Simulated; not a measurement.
# Ba2Sb4, a composed functional: a self-consistent calculation at fixed positions

Program: an electronic-structure code (development build), plane waves with its own PAW datasets. The cell is strained, with displaced atoms. It was generated, and needn't be a real material.

## Input

Lengths are in Å, energies in eV and positions fractional. Keys for the starting density, mixing and convergence are left out.

```yaml
crystal:
  lattice:
    - [5.176603, 0.005425, 0.012006]
    - [0.004565, 4.354131, 0.010342]
    - [-1.867658, 0.019954, 9.243442]
  atoms:
    - { symbol: Ba, position: [0.431544, 0.282801, 0.280425] }
    - { symbol: Ba, position: [0.59746, 0.703244, 0.738043] }
    - { symbol: Sb, position: [0.811772, 0.240892, 0.010584] }
    - { symbol: Sb, position: [0.146697, 0.818356, 0.980884] }
    - { symbol: Sb, position: [0.030936, 0.243684, 0.610487] }
    - { symbol: Sb, position: [0.92406, 0.804715, 0.41253] }
kpoints:
  mp_grid: { grid: [3, 3, 1], shift: [0, 0, 0] }
magnetization:
  spin_polarized: false
scf:
  occupations: { method: fermi_dirac }
hamiltonian:
  pseudopotentials: { kind: paw }
  xc:
    exchange: pbe
    correlation: pbe
    exx: { coeff: 0.172, omega: 0.321 }
basis:
  ecutwfc: 420
```

## Result

The hybrid ran on the mesh above. Its free energy and density were then corrected to a 4×4×2 mesh, by adding the change that a PBE run showed between the two meshes.

- Free energy: -37859.1088 eV per cell, -6309.8515 eV per atom (its zero depends on the PAW datasets)
- Valence electrons: 80
- k-points at the start of the run: 5
- Spin: not polarised

Electrons near each atom are the smooth valence density's integral over a sphere (radii in Å: Ba 1.40, Sb 1.40). The spheres may overlap, only waves up to 11 Å⁻¹ are summed, and the values aren't ionic charges.

| Atom | Electrons |
|---|---|
| Ba 1 | 7.37 |
| Ba 2 | 7.41 |
| Sb 3 | 13.20 |
| Sb 4 | 13.18 |
| Sb 5 | 13.15 |
| Sb 6 | 13.17 |

Long-wave Fourier components of the smooth valence density, as the integral over the cell of the density times exp(-iG·r), in electrons:

| h k l | d, Å | Re | Im |
|---|---|---|---|
| 0 0 1 | 9.248 | 2.89 | 2.54 |
| 1 0 0 | 5.076 | 23.5 | 5.89 |
| 1 0 -1 | 4.870 | -4.91 | -4.06 |
| 0 0 2 | 4.624 | 18.7 | 1.50 |
| 0 1 0 | 4.354 | 6.88 | -1.76 |
| 1 0 1 | 4.123 | -4.17 | 1.70 |
| 0 1 1 | 3.946 | 2.60 | -2.44 |
| 0 1 -1 | 3.932 | 1.29 | 0.78 |
| 1 0 -2 | 3.810 | 26.1 | 4.32 |
| 1 1 0 | 3.310 | 13.6 | -0.90 |
| 1 -1 0 | 3.300 | 1.40 | -2.31 |
| 1 1 -1 | 3.247 | 2.83 | -2.15 |
| 1 -1 -1 | 3.245 | -7.94 | -4.01 |
| 0 1 2 | 3.177 | -10.9 | 4.35 |

This state isn't known to be the ground state.
